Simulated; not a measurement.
# N2Dy5Na, a composed functional: a self-consistent calculation at fixed positions

Program: an electronic-structure code (development build), plane waves with its own PAW datasets. The cell is a known structure type with other elements put in, at an estimated volume. It was generated, and needn't be a real material.

## Input

Lengths are in Å, energies in eV and positions fractional. Keys for the starting density, mixing and convergence are left out.

```yaml
crystal:
  lattice:
    - [4.80519622, 0.0, 0.0]
    - [0.0, 4.80519622, 0.0]
    - [0.0, 0.0, 6.67031554]
  atoms:
    - { symbol: "N", position: [0.5, 0.5, 0.0] }
    - { symbol: Dy, position: [0.5, 0.0, 0.25] }
    - { symbol: Dy, position: [0.0, 0.5, 0.25] }
    - { symbol: Dy, position: [0.5, 0.0, 0.75] }
    - { symbol: Dy, position: [0.0, 0.5, 0.75] }
    - { symbol: "N", position: [0.0, 0.0, 0.5] }
    - { symbol: Dy, position: [0.0, 0.0, 0.0] }
    - { symbol: Na, position: [0.5, 0.5, 0.5] }
kpoints:
  mp_grid: { grid: [4, 4, 3], shift: [0.5, 0.5, 0.0] }
magnetization:
  spin_polarized: false
scf:
  occupations: { method: fermi_dirac, width: 0.0354 }
  lower_state_search: "off"
hamiltonian:
  pseudopotentials: { kind: paw }
  xc: { exchange: rpw86, correlation: none }
basis:
  ecutwfc: 420
```

## Result

- Free energy: -55057.4034 eV per cell, -6882.1754 eV per atom (its zero depends on the PAW datasets)
- Energy extrapolated to zero smearing: -55057.2245 eV per cell
- Valence electrons: 119
- k-points at the start of the run: 6
- Spin: not polarised

Electrons near each atom are the smooth valence density's integral over a sphere (radii in Å: N 1.02, Dy 1.40, Na 1.40). The spheres may overlap, only waves up to 11 Å⁻¹ are summed, and the values aren't ionic charges.

| Atom | Electrons |
|---|---|
| N 1 | 4.49 |
| Dy 2 | 18.11 |
| Dy 3 | 18.11 |
| Dy 4 | 18.11 |
| Dy 5 | 18.11 |
| N 6 | 4.49 |
| Dy 7 | 18.42 |
| Na 8 | 8.70 |

Long-wave Fourier components of the smooth valence density, as its integral over the cell times exp(-iG·r), in electrons:

| h k l | d, Å | Re | Im |
|---|---|---|---|
| 0 0 1 | 6.670 | 9.66 | 0.00 |
| 0 1 0 | 4.805 | 8.58 | 0.00 |
| 1 0 0 | 4.805 | 8.58 | 0.00 |
| 0 1 1 | 3.899 | 14.0 | 0.00 |
| 0 1 -1 | 3.899 | 14.0 | 0.00 |
| 1 0 1 | 3.899 | 14.0 | 0.00 |
| 1 0 -1 | 3.899 | 14.0 | 0.00 |
| 1 1 0 | 3.398 | -26.7 | 0.00 |
| 1 -1 0 | 3.398 | -26.7 | 0.00 |
| 0 0 2 | 3.335 | -26.3 | 0.00 |
| 1 1 1 | 3.028 | 6.10 | 0.00 |
| 1 1 -1 | 3.028 | 6.10 | 0.00 |
| 1 -1 1 | 3.028 | 6.10 | 0.00 |
| 1 -1 -1 | 3.028 | 6.10 | 0.00 |

A later search on this cell and these settings reached a state 82 meV per atom lower, so the state above isn't the ground state.
